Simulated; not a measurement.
# Os2Cr4O8, PBE +U: a self-consistent calculation at fixed positions

Program: an electronic-structure code (development build), plane waves with its own PAW datasets. The cell is a known structure type with other elements put in, at an estimated volume. It was generated, and needn't be a real material.

## Input

Lengths are in Å, energies in eV and positions fractional. Keys for the starting density, mixing and convergence are left out.

```yaml
crystal:
  lattice:
    - [0.0, 4.18905761, 4.18905761]
    - [4.18905761, 0.0, 4.18905761]
    - [4.18905761, 4.18905761, 0.0]
  atoms:
    - { symbol: Os, position: [0.125, 0.125, 0.125], spin: 2.0 }
    - { symbol: Os, position: [0.875, 0.875, 0.875], spin: 2.0 }
    - { symbol: Cr, position: [0.5, 0.5, 0.5], spin: 3.0 }
    - { symbol: Cr, position: [0.0, 0.5, 0.5], spin: 3.0 }
    - { symbol: Cr, position: [0.5, 0.5, 0.0], spin: 3.0 }
    - { symbol: Cr, position: [0.5, 0.0, 0.5], spin: 3.0 }
    - { symbol: O, position: [0.2614, 0.2614, 0.2614] }
    - { symbol: O, position: [0.2842, 0.7386, 0.7386] }
    - { symbol: O, position: [0.2614, 0.2614, 0.7158] }
    - { symbol: O, position: [0.7386, 0.2842, 0.7386] }
    - { symbol: O, position: [0.7158, 0.2614, 0.2614] }
    - { symbol: O, position: [0.7386, 0.7386, 0.7386] }
    - { symbol: O, position: [0.2614, 0.7158, 0.2614] }
    - { symbol: O, position: [0.7386, 0.7386, 0.2842] }
kpoints:
  mp_grid: { grid: [4, 4, 4], shift: [0.0, 0.0, 0.0] }
magnetization:
  spin_polarized: true
scf:
  occupations: { method: fermi_dirac, width: 0.1232 }
hamiltonian:
  pseudopotentials: { kind: paw }
  xc: pbe
  hubbard:
    projectors: all-electron-ortho-atomic
    sites:
      - { species: Cr, l: d, u_eff: 4.65 }
      - { species: Os, l: d, u_eff: 0.66 }
basis:
  ecutwfc: 420
```

## Result

- Free energy: -40802.1610 eV per cell, -2914.4401 eV per atom (its zero depends on the PAW datasets)
- Energy extrapolated to zero smearing: -40802.0473 eV per cell
- Valence electrons: 136
- k-points at the start of the run: 8
- Spin: collinear
- Total spin moment of the cell: about 15.2 μB

Electrons near each atom are the smooth valence density's integral over a sphere (radii in Å: Os 1.40, Cr 1.40, O 0.95). The spheres may overlap, only waves up to 11 Å⁻¹ are summed, and the values aren't ionic charges. The spin moments are the program's own, from other spheres that don't overlap.

| Atom | Electrons | Spin moment, μB |
|---|---|---|
| Os 1 | 15.12 | 0.47 |
| Os 2 | 15.12 | 0.47 |
| Cr 3 | 14.05 | 2.69 |
| Cr 4 | 14.05 | 2.69 |
| Cr 5 | 14.05 | 2.69 |
| Cr 6 | 14.05 | 2.69 |
| O 7 | 5.81 | -0.03 |
| O 8 | 5.81 | -0.03 |
| O 9 | 5.81 | -0.03 |
| O 10 | 5.81 | -0.03 |
| O 11 | 5.81 | -0.03 |
| O 12 | 5.81 | -0.03 |
| O 13 | 5.81 | -0.03 |
| O 14 | 5.81 | -0.03 |

Long-wave Fourier components of the smooth valence density, as its integral over the cell times exp(-iG·r), in electrons:

| h k l | d, Å | Re | Im |
|---|---|---|---|
| 0 0 1 | 4.837 | -10.1 | 0.00 |
| 0 1 0 | 4.837 | -10.1 | 0.00 |
| 1 0 0 | 4.837 | -10.1 | 0.00 |
| 1 1 1 | 4.837 | 10.1 | 0.00 |
| 0 1 -1 | 2.962 | 18.5 | 0.00 |
| 1 0 -1 | 2.962 | 18.5 | 0.00 |
| 1 1 2 | 2.962 | -18.5 | 0.00 |
| 1 -1 0 | 2.962 | 18.5 | 0.00 |
| 1 2 1 | 2.962 | -18.5 | 0.00 |
| 2 1 1 | 2.962 | -18.5 | 0.00 |
| 0 1 2 | 2.526 | -25.9 | 0.00 |
| 0 2 1 | 2.526 | -25.9 | 0.00 |
| 1 0 2 | 2.526 | -25.9 | 0.00 |
| 1 1 -1 | 2.526 | 25.9 | 0.00 |

This state isn't known to be the ground state.
